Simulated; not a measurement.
# V4N4, r2SCAN: a self-consistent calculation at fixed positions

Program: an electronic-structure code (development build), plane waves with its own PAW datasets. The cell is strained, with displaced atoms. It was generated, and needn't be a real material.

## Input

Lengths are in Å, energies in eV and positions fractional. Keys for the starting density, mixing and convergence are left out.

```yaml
crystal:
  lattice:
    - [-0.093197, 0.03805, 4.282593]
    - [4.174889, 0.056551, -0.093197]
    - [2.097396, 4.263572, 2.132748]
  atoms:
    - { symbol: V, position: [0.262165, 0.233286, 0.51831] }
    - { symbol: V, position: [0.755637, 0.755102, 0.507104] }
    - { symbol: V, position: [0.501169, 0.021365, 0.000654] }
    - { symbol: V, position: [0.02979, 0.541175, 0.008287] }
    - { symbol: "N", position: [0.005575, 0.028639, 0.977913] }
    - { symbol: "N", position: [0.495024, 0.486121, 0.016563] }
    - { symbol: "N", position: [0.719763, 0.2443, 0.492735] }
    - { symbol: "N", position: [0.243674, 0.760434, 0.537564] }
kpoints:
  mp_grid: { grid: [5, 5, 4], shift: [0.5, 0.0, 0.0] }
magnetization:
  spin_polarized: false
scf:
  occupations: { method: gaussian, width: 0.0261 }
  lower_state_search: "off"
hamiltonian:
  pseudopotentials: { kind: paw }
  xc: r2scan
basis:
  ecutwfc: 500
```

## Result

- Free energy: -13215.6059 eV per cell, -1651.9507 eV per atom (its zero depends on the PAW datasets)
- Energy extrapolated to zero smearing: -13215.6048 eV per cell
- Valence electrons: 72
- k-points at the start of the run: 51
- Spin: not polarised

Electrons near each atom are the smooth valence density's integral over a sphere (radii in Å: V 1.40, N 1.02). The spheres may overlap, only waves up to 11 Å⁻¹ are summed, and the values aren't ionic charges.

| Atom | Electrons |
|---|---|
| V 1 | 13.10 |
| V 2 | 12.62 |
| V 3 | 12.65 |
| V 4 | 12.93 |
| N 5 | 5.06 |
| N 6 | 5.03 |
| N 7 | 5.07 |
| N 8 | 5.05 |

Long-wave Fourier components of the smooth valence density, as the integral over the cell of the density times exp(-iG·r), in electrons:

| h k l | d, Å | Re | Im |
|---|---|---|---|
| 0 0 1 | 4.215 | 0.15 | 1.98 |
| 1 0 1 | 3.845 | 2.50 | -1.63 |
| 1 0 0 | 3.787 | -1.16 | -2.04 |
| 0 1 1 | 3.780 | -1.78 | 1.70 |
| 0 1 0 | 3.698 | 1.89 | 0.18 |
| 1 -1 0 | 3.055 | -0.06 | -3.88 |
| 1 1 1 | 2.922 | 1.26 | 3.26 |
| 1 -1 -1 | 2.482 | -17.1 | -0.18 |
| 1 -1 1 | 2.466 | -16.8 | 1.98 |
| 1 1 2 | 2.439 | -16.0 | 6.74 |
| 1 0 2 | 2.369 | -3.51 | -0.32 |
| 1 1 0 | 2.366 | -15.8 | 4.51 |
| 0 1 2 | 2.361 | 2.15 | 1.72 |
| 1 0 -1 | 2.329 | -0.61 | -1.83 |

This state isn't known to be the ground state.
